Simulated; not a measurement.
# O4Er3Se2, PBE: a self-consistent calculation at fixed positions

Program: an electronic-structure code (development build), plane waves with its own PAW datasets. The cell is a crystal's, with a point defect. It was generated, and needn't be a real material.

## Input

Lengths are in Å, energies in eV and positions fractional. Keys for the starting density, mixing and convergence are left out.

```yaml
crystal:
  lattice:
    - [5.860708, 3.230993, 0.117111]
    - [-1.977064, 3.271688, 0.025146]
    - [0.081767, 0.098841, 6.920851]
  atoms:
    - { symbol: O, position: [0.165826, 0.397093, 0.639463] }
    - { symbol: O, position: [0.637751, 0.084023, 0.632876] }
    - { symbol: O, position: [0.319015, 0.98597, 0.387461] }
    - { symbol: O, position: [0.802737, 0.48587, 0.410091] }
    - { symbol: Er, position: [0.120275, 0.44991, 0.321588] }
    - { symbol: Er, position: [0.661144, 0.997321, 0.331363] }
    - { symbol: Er, position: [0.852461, 0.554256, 0.714124] }
    - { symbol: Se, position: [0.971102, 0.987558, 0.024839] }
    - { symbol: Se, position: [0.483898, 0.528428, 0.989886] }
kpoints:
  mp_grid: { grid: [3, 5, 3], shift: [0.5, 0.5, 0.0] }
magnetization:
  spin_polarized: false
scf:
  occupations: { method: fermi_dirac }
  lower_state_search: "off"
hamiltonian:
  pseudopotentials: { kind: paw }
  xc: pbe
basis:
  ecutwfc: 420
```

## Result

- Free energy: -49471.6745 eV per cell, -5496.8527 eV per atom (its zero depends on the PAW datasets)
- Energy extrapolated to zero smearing: -49470.8946 eV per cell
- Valence electrons: 122
- k-points at the start of the run: 23
- Spin: not polarised

Electrons near each atom are the smooth valence density's integral over a sphere (radii in Å: O 0.95, Er 1.40, Se 1.40). The spheres may overlap, only waves up to 11 Å⁻¹ are summed, and the values aren't ionic charges.

| Atom | Electrons |
|---|---|
| O 1 | 5.44 |
| O 2 | 5.52 |
| O 3 | 5.48 |
| O 4 | 5.74 |
| Er 5 | 20.05 |
| Er 6 | 20.16 |
| Er 7 | 20.05 |
| Se 8 | 14.96 |
| Se 9 | 14.64 |

Long-wave Fourier components of the smooth valence density, as its integral over the cell times exp(-iG·r), in electrons:

| h k l | d, Å | Re | Im |
|---|---|---|---|
| 0 0 1 | 6.917 | -10.3 | -15.2 |
| 1 0 0 | 6.684 | 14.2 | 19.7 |
| 1 0 1 | 4.894 | -14.1 | -0.47 |
| 1 0 -1 | 4.724 | 8.41 | -8.65 |
| 0 1 0 | 3.819 | -14.2 | -1.76 |
| 0 0 2 | 3.459 | -7.84 | 16.2 |
| 1 -1 0 | 3.375 | -5.76 | 14.3 |
| 0 1 1 | 3.364 | -2.78 | -10.1 |
| 2 0 0 | 3.342 | 1.89 | -10.2 |
| 0 1 -1 | 3.324 | 7.36 | 24.5 |
| 1 1 0 | 3.260 | -20.4 | 10.3 |
| 1 0 2 | 3.117 | -8.04 | -15.2 |
| 2 0 1 | 3.052 | 3.93 | 17.7 |
| 1 -1 1 | 3.040 | 61.6 | 5.41 |

This state isn't known to be the ground state.
